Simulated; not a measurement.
# TlPbTb, PBE: a self-consistent calculation at fixed positions

Program: an electronic-structure code (development build), plane waves with its own PAW datasets. The cell is a known structure type with other elements put in, then strained and with its atoms displaced. It was generated, and needn't be a real material.

## Input

Lengths are in Å, energies in eV and positions fractional. Keys for the starting density, mixing and convergence are left out.

```yaml
crystal:
  lattice:
    - [0.004638, 3.5171, 3.496445]
    - [3.513473, -0.004887, 3.50597]
    - [3.505102, 3.518254, 0.003484]
  atoms:
    - { symbol: Tl, position: [0.216559, 0.163458, 0.27319] }
    - { symbol: Pb, position: [0.968534, 0.004691, 0.978385] }
    - { symbol: Tb, position: [0.509706, 0.538008, 0.455334] }
kpoints:
  mp_grid: { grid: [5, 5, 5], shift: [0.5, 0.5, 0.0] }
magnetization:
  spin_polarized: false
scf:
  occupations: { method: fermi_dirac }
  lower_state_search: "off"
hamiltonian:
  pseudopotentials: { kind: paw }
  xc: pbe
basis:
  ecutwfc: 420
```

## Result

- Free energy: -33288.4533 eV per cell, -11096.1511 eV per atom (its zero depends on the PAW datasets)
- Energy extrapolated to zero smearing: -33288.0360 eV per cell
- Valence electrons: 46
- k-points at the start of the run: 63
- Spin: not polarised

Electrons near each atom are the smooth valence density's integral over a sphere (radii in Å: Tl 1.40, Pb 1.40, Tb 1.40). The spheres may overlap, only waves up to 11 Å⁻¹ are summed, and the values aren't ionic charges.

| Atom | Electrons |
|---|---|
| Tl 1 | 11.62 |
| Pb 2 | 12.16 |
| Tb 3 | 17.02 |

Long-wave Fourier components of the smooth valence density, as its integral over the cell times exp(-iG·r), in electrons:

| h k l | d, Å | Re | Im |
|---|---|---|---|
| 0 1 0 | 4.060 | 0.70 | -4.57 |
| 1 1 1 | 4.053 | -9.96 | 10.6 |
| 0 0 1 | 4.048 | -5.22 | -11.5 |
| 1 0 0 | 4.046 | -2.65 | -5.98 |
| 1 0 1 | 3.520 | 12.9 | 5.18 |
| 0 1 1 | 3.507 | 14.2 | -1.68 |
| 1 1 0 | 3.499 | 15.0 | -7.91 |
| 1 -1 0 | 2.486 | 20.6 | 1.32 |
| 0 1 -1 | 2.484 | 18.6 | -2.47 |
| 1 1 2 | 2.483 | 20.0 | 7.56 |
| 1 2 1 | 2.482 | 17.5 | 4.00 |
| 2 1 1 | 2.480 | 18.9 | 6.00 |
| 1 0 -1 | 2.473 | 20.3 | -1.09 |
| 1 -1 1 | 2.123 | -5.12 | -5.72 |

This state isn't known to be the ground state.
